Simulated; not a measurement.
# Y2BaNiO5, PBE: a self-consistent calculation at fixed positions

Program: an electronic-structure code (development build), plane waves with its own PAW datasets. The cell is strained, with displaced atoms. It was generated, and needn't be a real material.

## Input

Lengths are in Å, energies in eV and positions fractional. Keys for the starting density, mixing and convergence are left out.

```yaml
crystal:
  lattice:
    - [0.010565, 5.839077, -0.038555]
    - [3.812164, 0.006894, -0.008036]
    - [1.923481, 2.960921, -5.734889]
  atoms:
    - { symbol: "Y", position: [0.713655, 0.204481, 0.588306] }
    - { symbol: "Y", position: [0.283911, 0.80457, 0.410532] }
    - { symbol: Ba, position: [0.010587, 0.02324, 0.996425] }
    - { symbol: Ni, position: [0.499082, 0.520724, 0.981372] }
    - { symbol: O, position: [0.105555, 0.328796, 0.301589] }
    - { symbol: O, position: [0.594564, 0.321297, 0.312985] }
    - { symbol: O, position: [0.878498, 0.664373, 0.709736] }
    - { symbol: O, position: [0.406686, 0.642169, 0.706042] }
    - { symbol: O, position: [0.492028, 0.993627, 4.0e-05] }
kpoints:
  mp_grid: { grid: [4, 5, 3], shift: [0.5, 0.0, 0.5] }
magnetization:
  spin_polarized: false
scf:
  occupations: { method: fermi_dirac }
  lower_state_search: "off"
hamiltonian:
  pseudopotentials: { kind: paw }
  xc: pbe
basis:
  ecutwfc: 420
```

## Result

- Free energy: -22334.9889 eV per cell, -2481.6654 eV per atom (its zero depends on the PAW datasets)
- Energy extrapolated to zero smearing: -22334.9055 eV per cell
- Valence electrons: 80
- k-points at the start of the run: 30
- Spin: not polarised

Electrons near each atom are the smooth valence density's integral over a sphere (radii in Å: Y 1.40, Ba 1.40, Ni 1.38, O 0.95). The spheres may overlap, only waves up to 11 Å⁻¹ are summed, and the values aren't ionic charges.

| Atom | Electrons |
|---|---|
| Y 1 | 9.08 |
| Y 2 | 8.96 |
| Ba 3 | 7.36 |
| Ni 4 | 17.99 |
| O 5 | 5.67 |
| O 6 | 5.63 |
| O 7 | 5.67 |
| O 8 | 5.65 |
| O 9 | 5.74 |

Long-wave Fourier components of the smooth valence density, as its integral over the cell times exp(-iG·r), in electrons:

| h k l | d, Å | Re | Im |
|---|---|---|---|
| 0 0 1 | 5.711 | 7.61 | 2.35 |
| 1 0 1 | 5.227 | -20.8 | -3.33 |
| 1 0 0 | 5.171 | -19.5 | -0.35 |
| 0 1 1 | 3.621 | -15.2 | -0.47 |
| 0 1 0 | 3.611 | -11.3 | 0.53 |
| 1 0 2 | 3.209 | -5.21 | -3.78 |
| 1 1 1 | 3.197 | 1.82 | -1.05 |
| 1 -1 0 | 3.187 | 3.11 | 1.81 |
| 1 0 -1 | 3.170 | -5.27 | 1.16 |
| 2 0 1 | 2.919 | 13.2 | 2.02 |
| 0 0 2 | 2.856 | 10.6 | 4.57 |
| 1 1 2 | 2.803 | 19.9 | 0.49 |
| 1 -1 1 | 2.787 | 18.7 | 5.20 |
| 1 -1 -1 | 2.779 | 20.0 | -0.37 |

This state isn't known to be the ground state.
